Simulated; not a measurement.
# Y3Ga3Mg3, r2SCAN: a self-consistent calculation at fixed positions

Program: an electronic-structure code (development build), plane waves with its own PAW datasets. The cell is strained, with displaced atoms. It was generated, and needn't be a real material.

## Input

Lengths are in Å, energies in eV and positions fractional. Keys for the starting density, mixing and convergence are left out.

```yaml
crystal:
  lattice:
    - [3.69421, 6.422937, -0.027151]
    - [-3.735795, 6.446946, -0.005309]
    - [-0.013283, -0.011397, 4.519018]
  atoms:
    - { symbol: "Y", position: [0.573846, 0.429218, 0.53442] }
    - { symbol: "Y", position: [0.438702, 0.993891, 0.517453] }
    - { symbol: "Y", position: [0.957235, 0.594739, 0.51945] }
    - { symbol: Ga, position: [0.357923, 0.312586, 0.981783] }
    - { symbol: Ga, position: [0.648517, 0.662495, 0.993586] }
    - { symbol: Ga, position: [0.00834, 0.971188, 0.546722] }
    - { symbol: Mg, position: [0.224544, 0.740121, 0.003072] }
    - { symbol: Mg, position: [0.757283, 0.973665, 0.993007] }
    - { symbol: Mg, position: [0.009035, 0.250006, 0.997399] }
kpoints:
  mp_grid: { grid: [3, 3, 4], shift: [0.5, 0.0, 0.0] }
magnetization:
  spin_polarized: false
scf:
  occupations: { method: fermi_dirac }
  lower_state_search: "off"
hamiltonian:
  pseudopotentials: { kind: paw }
  xc: r2scan
basis:
  ecutwfc: 500
```

## Result

- Free energy: -28733.6277 eV per cell, -3192.6253 eV per atom (its zero depends on the PAW datasets)
- Energy extrapolated to zero smearing: -28733.5920 eV per cell
- Valence electrons: 102
- k-points at the start of the run: 19
- Spin: not polarised

Electrons near each atom are the smooth valence density's integral over a sphere (radii in Å: Y 1.40, Ga 1.40, Mg 1.40). The spheres may overlap, only waves up to 11 Å⁻¹ are summed, and the values aren't ionic charges.

| Atom | Electrons |
|---|---|
| Y 1 | 8.75 |
| Y 2 | 8.78 |
| Y 3 | 8.80 |
| Ga 4 | 12.08 |
| Ga 5 | 12.16 |
| Ga 6 | 12.05 |
| Mg 7 | 8.96 |
| Mg 8 | 9.01 |
| Mg 9 | 8.87 |

Long-wave Fourier components of the smooth valence density, as the integral over the cell of the density times exp(-iG·r), in electrons:

| h k l | d, Å | Re | Im |
|---|---|---|---|
| 0 1 0 | 6.453 | 2.64 | 4.33 |
| 1 1 0 | 6.435 | 1.06 | 1.92 |
| 1 0 0 | 6.417 | 0.44 | 2.31 |
| 0 0 1 | 4.519 | 14.0 | 8.63 |
| 1 2 0 | 3.725 | 10.1 | 10.6 |
| 1 -1 0 | 3.715 | 18.0 | -1.96 |
| 1 0 -1 | 3.708 | -7.08 | -2.61 |
| 1 1 -1 | 3.707 | -5.35 | -1.44 |
| 0 1 1 | 3.706 | -6.49 | -0.91 |
| 2 1 0 | 3.705 | 16.7 | -5.92 |
| 0 1 -1 | 3.697 | -7.57 | -3.66 |
| 1 1 1 | 3.689 | -7.63 | 2.56 |
| 1 0 1 | 3.681 | -7.71 | -0.72 |
| 0 2 0 | 3.226 | 1.32 | 2.66 |

This state isn't known to be the ground state.
